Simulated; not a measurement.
# Ca2SrSe6, r2SCANh: a self-consistent calculation at fixed positions

Program: an electronic-structure code (development build), plane waves with its own PAW datasets. The cell is a known structure type with other elements put in, at an estimated volume. It was generated, and needn't be a real material.

## Input

Lengths are in Å, energies in eV and positions fractional. Keys for the starting density, mixing and convergence are left out.

```yaml
crystal:
  lattice:
    - [0.0, 5.591311, 0.0]
    - [4.083072, 0.0, 0.0]
    - [2.041536, 2.795656, -10.90687]
  atoms:
    - { symbol: Ca, position: [0.32122, 0.82122, 0.35756] }
    - { symbol: Ca, position: [0.67878, 0.17878, 0.64244] }
    - { symbol: Sr, position: [0.0, 0.0, 0.0] }
    - { symbol: Se, position: [0.22643, 0.22643, 0.54714] }
    - { symbol: Se, position: [0.77357, 0.77357, 0.45286] }
    - { symbol: Se, position: [0.63881, 0.39568, 0.20864] }
    - { symbol: Se, position: [0.15255, 0.39568, 0.20864] }
    - { symbol: Se, position: [0.36119, 0.60432, 0.79136] }
    - { symbol: Se, position: [0.84745, 0.60432, 0.79136] }
kpoints:
  mp_grid: { grid: [2, 3, 1], shift: [0, 0, 0] }
magnetization:
  spin_polarized: false
scf:
  occupations: { method: fermi_dirac }
hamiltonian:
  pseudopotentials: { kind: paw }
  xc: r2scanh
basis:
  ecutwfc: 500
```

## Result

The hybrid ran on the mesh above. Its free energy and density were then corrected to a 4×5×2 mesh, by adding the change that an r2SCAN run showed between the two meshes.

- Free energy: -40075.3233 eV per cell, -4452.8137 eV per atom (its zero depends on the PAW datasets)
- Valence electrons: 126
- k-points at the start of the run: 4
- Spin: not polarised

Electrons near each atom are the smooth valence density's integral over a sphere (radii in Å: Ca 1.40, Sr 1.40, Se 1.40). The spheres may overlap, only waves up to 11 Å⁻¹ are summed, and the values aren't ionic charges.

| Atom | Electrons |
|---|---|
| Ca 1 | 8.46 |
| Ca 2 | 8.46 |
| Sr 3 | 7.89 |
| Se 4 | 14.89 |
| Se 5 | 14.89 |
| Se 6 | 14.90 |
| Se 7 | 14.90 |
| Se 8 | 14.90 |
| Se 9 | 14.90 |

Long-wave Fourier components of the smooth valence density, as its integral over the cell times exp(-iG·r), in electrons:

| h k l | d, Å | Re | Im |
|---|---|---|---|
| 0 0 1 | 10.907 | -16.4 | 0.00 |
| 0 0 2 | 5.453 | -21.5 | 0.00 |
| 1 0 0 | 5.416 | 2.69 | 0.00 |
| 1 0 1 | 5.416 | 2.69 | 0.00 |
| 1 0 2 | 4.432 | 10.1 | 0.00 |
| 1 0 -1 | 4.432 | 10.1 | 0.00 |
| 0 1 0 | 4.013 | -24.5 | 0.00 |
| 0 1 1 | 4.013 | -24.5 | 0.00 |
| 0 0 3 | 3.636 | -32.3 | 0.00 |
| 0 1 2 | 3.560 | 1.04 | 0.00 |
| 0 1 -1 | 3.560 | 1.04 | 0.00 |
| 1 0 3 | 3.440 | 13.5 | 0.00 |
| 1 0 -2 | 3.440 | 13.5 | 0.00 |
| 1 1 1 | 3.297 | 18.3 | 0.00 |

This state isn't known to be the ground state.
